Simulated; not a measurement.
# PIn, r2SCANh: a self-consistent calculation at fixed positions

Program: an electronic-structure code (development build), plane waves with its own PAW datasets. The cell is a known structure type with other elements put in, at an estimated volume. It was generated, and needn't be a real material.

## Input

Lengths are in Å, energies in eV and positions fractional. Keys for the starting density, mixing and convergence are left out.

```yaml
crystal:
  lattice:
    - [0.0, 2.960665, 2.960665]
    - [2.960665, 0.0, 2.960665]
    - [2.960665, 2.960665, 0.0]
  atoms:
    - { symbol: P, position: [0.25, 0.25, 0.25] }
    - { symbol: In, position: [0.0, 0.0, 0.0] }
kpoints:
  mp_grid: { grid: [3, 3, 3], shift: [0, 0, 0] }
magnetization:
  spin_polarized: false
scf:
  occupations: { method: gaussian, width: 0.1951 }
hamiltonian:
  pseudopotentials: { kind: paw }
  xc: r2scanh
basis:
  ecutwfc: 500
```

## Result

The hybrid ran on the mesh above. Its free energy and density were then corrected to a 5×5×5 mesh, by adding the change that an r2SCAN run showed between the two meshes.

- Free energy: -6371.5668 eV per cell, -3185.7834 eV per atom (its zero depends on the PAW datasets)
- Valence electrons: 18
- k-points at the start of the run: 4
- Spin: not polarised

Electrons near each atom are the smooth valence density's integral over a sphere (radii in Å: P 1.39, In 1.40). The spheres may overlap, only waves up to 11 Å⁻¹ are summed, and the values aren't ionic charges.

| Atom | Electrons |
|---|---|
| P 1 | 4.58 |
| In 2 | 11.51 |

Long-wave Fourier components of the smooth valence density, as its integral over the cell times exp(-iG·r), in electrons:

| h k l | d, Å | Re | Im |
|---|---|---|---|
| 0 0 1 | 3.419 | 8.35 | -2.36 |
| 0 1 0 | 3.419 | 8.35 | -2.36 |
| 1 0 0 | 3.419 | 8.35 | -2.36 |
| 1 1 1 | 3.419 | 8.35 | 2.36 |
| 0 1 1 | 2.961 | 5.73 | 0.00 |
| 1 0 1 | 2.961 | 5.73 | 0.00 |
| 1 1 0 | 2.961 | 5.73 | 0.00 |
| 0 1 -1 | 2.094 | 5.50 | 0.00 |
| 1 0 -1 | 2.094 | 5.50 | 0.00 |
| 1 1 2 | 2.094 | 5.50 | 0.00 |
| 1 2 1 | 2.094 | 5.50 | 0.00 |
| 1 -1 0 | 2.094 | 5.50 | 0.00 |
| 2 1 1 | 2.094 | 5.50 | 0.00 |
| 0 1 2 | 1.785 | 3.96 | -0.03 |

This state isn't known to be the ground state.
